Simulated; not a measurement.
# BeIr, HSE06: a self-consistent calculation at fixed positions

Program: an electronic-structure code (development build), plane waves with its own PAW datasets. The cell is a known structure type with other elements put in, then strained and with its atoms displaced. It was generated, and needn't be a real material.

## Input

Lengths are in Å, energies in eV and positions fractional. Keys for the starting density, mixing and convergence are left out.

```yaml
crystal:
  lattice:
    - [2.783273, -0.010646, -0.004548]
    - [-0.010646, 2.760561, 0.014915]
    - [-0.004548, 0.014915, 2.770769]
  atoms:
    - { symbol: Be, position: [0.024025, 0.029195, 0.96279] }
    - { symbol: Ir, position: [0.481805, 0.519254, 0.537719] }
kpoints:
  mp_grid: { grid: [4, 4, 4], shift: [0, 0, 0] }
magnetization:
  spin_polarized: false
scf:
  occupations: { method: fermi_dirac }
hamiltonian:
  pseudopotentials: { kind: paw }
  xc: hse06
basis:
  ecutwfc: 420
```

## Result

The hybrid ran on the mesh above. Its free energy and density were then corrected to a 6×6×6 mesh, by adding the change that a PBE run showed between the two meshes.

- Free energy: -12031.0341 eV per cell, -6015.5170 eV per atom (its zero depends on the PAW datasets)
- Valence electrons: 19
- k-points at the start of the run: 36
- Spin: not polarised

Electrons near each atom are the smooth valence density's integral over a sphere (radii in Å: Be 1.31, Ir 1.40). The spheres may overlap, only waves up to 11 Å⁻¹ are summed, and the values aren't ionic charges.

| Atom | Electrons |
|---|---|
| Be 1 | 2.82 |
| Ir 2 | 16.37 |

Long-wave Fourier components of the smooth valence density, as its integral over the cell times exp(-iG·r), in electrons:

| h k l | d, Å | Re | Im |
|---|---|---|---|
| 1 0 0 | 2.783 | -8.69 | -1.16 |
| 0 0 1 | 2.771 | -8.42 | 2.32 |
| 0 1 0 | 2.760 | -8.56 | 1.00 |
| 1 -1 0 | 1.967 | 5.38 | 1.27 |
| 1 0 -1 | 1.967 | 5.16 | 1.83 |
| 0 1 1 | 1.966 | 5.13 | -1.88 |
| 1 0 1 | 1.960 | 5.45 | -0.65 |
| 1 1 0 | 1.952 | 5.42 | -0.06 |
| 0 1 -1 | 1.945 | 5.30 | 0.58 |
| 1 -1 -1 | 1.612 | -3.22 | -1.61 |
| 1 1 1 | 1.600 | -3.44 | 0.84 |
| 1 -1 1 | 1.597 | -3.52 | -0.01 |
| 1 1 -1 | 1.592 | -3.41 | -0.74 |
| 2 0 0 | 1.392 | 2.10 | 0.52 |

This state isn't known to be the ground state.
